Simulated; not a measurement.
# RuRhGe2Sm, PBE: a self-consistent calculation at fixed positions

Program: an electronic-structure code (development build), plane waves with its own PAW datasets. The cell is a crystal's, with a point defect. It was generated, and needn't be a real material.

## Input

Lengths are in Å, energies in eV and positions fractional. Keys for the starting density, mixing and convergence are left out.

```yaml
crystal:
  lattice:
    - [0.022099, 4.027445, -0.013071]
    - [4.090089, 0.022099, -0.053105]
    - [2.12283, 2.041197, -5.09502]
  atoms:
    - { symbol: Ru, position: [0.75925, 0.240171, 0.508971] }
    - { symbol: Rh, position: [0.266397, 0.766257, 0.472784] }
    - { symbol: Ge, position: [0.369815, 0.382634, 0.255356] }
    - { symbol: Ge, position: [0.607945, 0.614988, 0.743671] }
    - { symbol: Sm, position: [0.00221, 0.989693, 0.008586] }
kpoints:
  mp_grid: { grid: [5, 5, 4], shift: [0.0, 0.0, 0.5] }
magnetization:
  spin_polarized: false
scf:
  occupations: { method: fermi_dirac }
  lower_state_search: "off"
hamiltonian:
  pseudopotentials: { kind: paw }
  xc: pbe
basis:
  ecutwfc: 420
```

## Result

- Free energy: -29114.8447 eV per cell, -5822.9689 eV per atom (its zero depends on the PAW datasets)
- Energy extrapolated to zero smearing: -29114.4537 eV per cell
- Valence electrons: 77
- k-points at the start of the run: 50
- Spin: not polarised

Electrons near each atom are the smooth valence density's integral over a sphere (radii in Å: Ru 1.40, Rh 1.40, Ge 1.40, Sm 1.40). The spheres may overlap, only waves up to 11 Å⁻¹ are summed, and the values aren't ionic charges.

| Atom | Electrons |
|---|---|
| Ru 1 | 15.51 |
| Rh 2 | 16.67 |
| Ge 3 | 13.74 |
| Ge 4 | 13.59 |
| Sm 5 | 13.77 |

Long-wave Fourier components of the smooth valence density, as its integral over the cell times exp(-iG·r), in electrons:

| h k l | d, Å | Re | Im |
|---|---|---|---|
| 0 0 1 | 5.061 | -15.9 | -2.37 |
| 0 1 1 | 3.826 | -2.51 | -1.03 |
| 0 1 0 | 3.757 | -3.68 | 1.55 |
| 1 0 1 | 3.750 | -5.84 | -0.67 |
| 1 0 0 | 3.734 | -6.01 | -2.25 |
| 1 1 1 | 2.885 | 7.30 | 2.35 |
| 1 -1 0 | 2.854 | 7.49 | 1.66 |
| 0 1 2 | 2.636 | 19.0 | 0.64 |
| 1 0 2 | 2.594 | 24.7 | -0.73 |
| 1 0 -1 | 2.578 | 22.2 | 1.79 |
| 0 1 -1 | 2.570 | 16.0 | 0.18 |
| 1 1 2 | 2.531 | 21.3 | -0.30 |
| 0 0 2 | 2.530 | 6.14 | 1.27 |
| 1 -1 -1 | 2.501 | 22.9 | -2.29 |

This state isn't known to be the ground state.
